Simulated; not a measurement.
# N2Er6In2, a composed functional: a self-consistent calculation at fixed positions

Program: an electronic-structure code (development build), plane waves with its own PAW datasets. The cell is a slab in vacuum. It was generated, and needn't be a real material.

## Input

Lengths are in Å, energies in eV and positions fractional. Keys for the starting density, mixing and convergence are left out.

```yaml
crystal:
  lattice:
    - [4.686684, 0.0, 0.0]
    - [-0.007133, 6.639573, 0.0]
    - [0.0, 0.0, 22.09723769]
  atoms:
    - { symbol: "N", position: [0.479467, 0.894391, 0.45974778] }
    - { symbol: "N", position: [0.506124, 0.36468, 0.61207612] }
    - { symbol: Er, position: [0.502433, 0.625715, 0.38719907] }
    - { symbol: Er, position: [0.512464, 0.123006, 0.53251058] }
    - { symbol: Er, position: [0.031249, 0.887577, 0.45519464] }
    - { symbol: Er, position: [0.996454, 0.348983, 0.61090188] }
    - { symbol: Er, position: [0.511585, 0.117223, 0.38466347] }
    - { symbol: Er, position: [0.493801, 0.617148, 0.53899218] }
    - { symbol: In, position: [0.010698, 0.370878, 0.46007219] }
    - { symbol: In, position: [0.006295, 0.872304, 0.61533654] }
kpoints:
  mp_grid: { grid: [4, 3, 1], shift: [0.5, 0.0, 0.0] }
magnetization:
  spin_polarized: false
scf:
  occupations: { method: fermi_dirac }
  lower_state_search: "off"
hamiltonian:
  pseudopotentials: { kind: paw }
  xc:
    exchange: { pbe: { weight: 1.0, kappa: 1.068, mu: 0.1737 } }
    correlation: lda
efield:
  axis: 3
  dipole_correction: true
basis:
  ecutwfc: 420
```

## Result

- Free energy: -84672.3743 eV per cell, -8467.2374 eV per atom (its zero depends on the PAW datasets)
- Energy extrapolated to zero smearing: -84670.8275 eV per cell
- Valence electrons: 168
- k-points at the start of the run: 6
- Spin: not polarised

Electrons near each atom are the smooth valence density's integral over a sphere (radii in Å: N 1.02, Er 1.40, In 1.40). The spheres may overlap, only waves up to 11 Å⁻¹ are summed, and the values aren't ionic charges.

| Atom | Electrons |
|---|---|
| N 1 | 5.02 |
| N 2 | 4.74 |
| Er 3 | 20.09 |
| Er 4 | 20.22 |
| Er 5 | 20.30 |
| Er 6 | 20.08 |
| Er 7 | 20.17 |
| Er 8 | 20.11 |
| In 9 | 11.63 |
| In 10 | 11.45 |

Long-wave Fourier components of the smooth valence density, as its integral over the cell times exp(-iG·r), in electrons:

| h k l | d, Å | Re | Im |
|---|---|---|---|
| 0 0 1 | 22.097 | -144 | -3.64 |
| 0 0 2 | 11.049 | 83.1 | 5.19 |
| 0 0 3 | 7.366 | -15.9 | -3.88 |
| 0 1 0 | 6.640 | 4.46 | -3.74 |
| 0 1 1 | 6.359 | 4.15 | -6.89 |
| 0 1 -1 | 6.359 | -14.5 | 10.4 |
| 0 1 2 | 5.691 | -8.10 | 17.5 |
| 0 1 -2 | 5.691 | 22.0 | -11.3 |
| 0 0 4 | 5.524 | -29.2 | 0.45 |
| 0 1 3 | 4.932 | 6.35 | -23.7 |
| 0 1 -3 | 4.932 | -24.4 | 7.67 |
| 1 0 0 | 4.687 | -24.8 | -2.36 |
| 1 0 1 | 4.585 | 21.0 | 26.7 |
| 1 0 -1 | 4.585 | 22.0 | -21.5 |

This state isn't known to be the ground state.
